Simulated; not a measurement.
# Sm2S2, PBE: a self-consistent calculation at fixed positions

Program: an electronic-structure code (development build), plane waves with its own PAW datasets. The cell is a known structure type with other elements put in, then strained and with its atoms displaced. It was generated, and needn't be a real material.

## Input

Lengths are in Å, energies in eV and positions fractional. Keys for the starting density, mixing and convergence are left out.

```yaml
crystal:
  lattice:
    - [3.942665, 0.070441, 0.053152]
    - [0.070441, 3.85748, -0.089883]
    - [0.094476, -0.159764, 6.632364]
  atoms:
    - { symbol: Sm, position: [0.014431, 0.504184, 0.190219] }
    - { symbol: Sm, position: [0.510911, 0.001512, 0.809961] }
    - { symbol: S, position: [0.016527, 0.491438, 0.696831] }
    - { symbol: S, position: [0.493944, 0.025117, 0.312084] }
kpoints:
  mp_grid: { grid: [5, 5, 3], shift: [0.5, 0.0, 0.5] }
magnetization:
  spin_polarized: false
scf:
  occupations: { method: fermi_dirac }
  lower_state_search: "off"
hamiltonian:
  pseudopotentials: { kind: paw }
  xc: pbe
basis:
  ecutwfc: 420
```

## Result

- Free energy: -18291.3323 eV per cell, -4572.8331 eV per atom (its zero depends on the PAW datasets)
- Energy extrapolated to zero smearing: -18290.5578 eV per cell
- Valence electrons: 44
- k-points at the start of the run: 38
- Spin: not polarised

Electrons near each atom are the smooth valence density's integral over a sphere (radii in Å: Sm 1.40, S 1.32). The spheres may overlap, only waves up to 11 Å⁻¹ are summed, and the values aren't ionic charges.

| Atom | Electrons |
|---|---|
| Sm 1 | 13.69 |
| Sm 2 | 13.70 |
| S 3 | 5.34 |
| S 4 | 5.33 |

Long-wave Fourier components of the smooth valence density, as its integral over the cell times exp(-iG·r), in electrons:

| h k l | d, Å | Re | Im |
|---|---|---|---|
| 0 0 1 | 6.625 | 6.44 | 0.10 |
| 1 0 0 | 3.939 | -0.04 | -0.79 |
| 0 1 0 | 3.852 | -0.04 | -0.62 |
| 1 0 1 | 3.430 | -1.08 | -11.9 |
| 0 1 -1 | 3.402 | -0.16 | -11.7 |
| 1 0 -1 | 3.344 | 1.38 | 11.9 |
| 0 0 2 | 3.312 | -18.6 | 0.29 |
| 0 1 1 | 3.263 | -0.12 | 12.0 |
| 1 1 0 | 2.807 | -20.7 | 1.97 |
| 1 -1 0 | 2.704 | -19.7 | 0.87 |
| 1 1 -1 | 2.598 | -4.52 | 0.49 |
| 0 1 -2 | 2.574 | -0.17 | -12.4 |
| 1 0 2 | 2.572 | -1.01 | -12.3 |
| 1 1 1 | 2.571 | -3.72 | 0.34 |

This state isn't known to be the ground state.
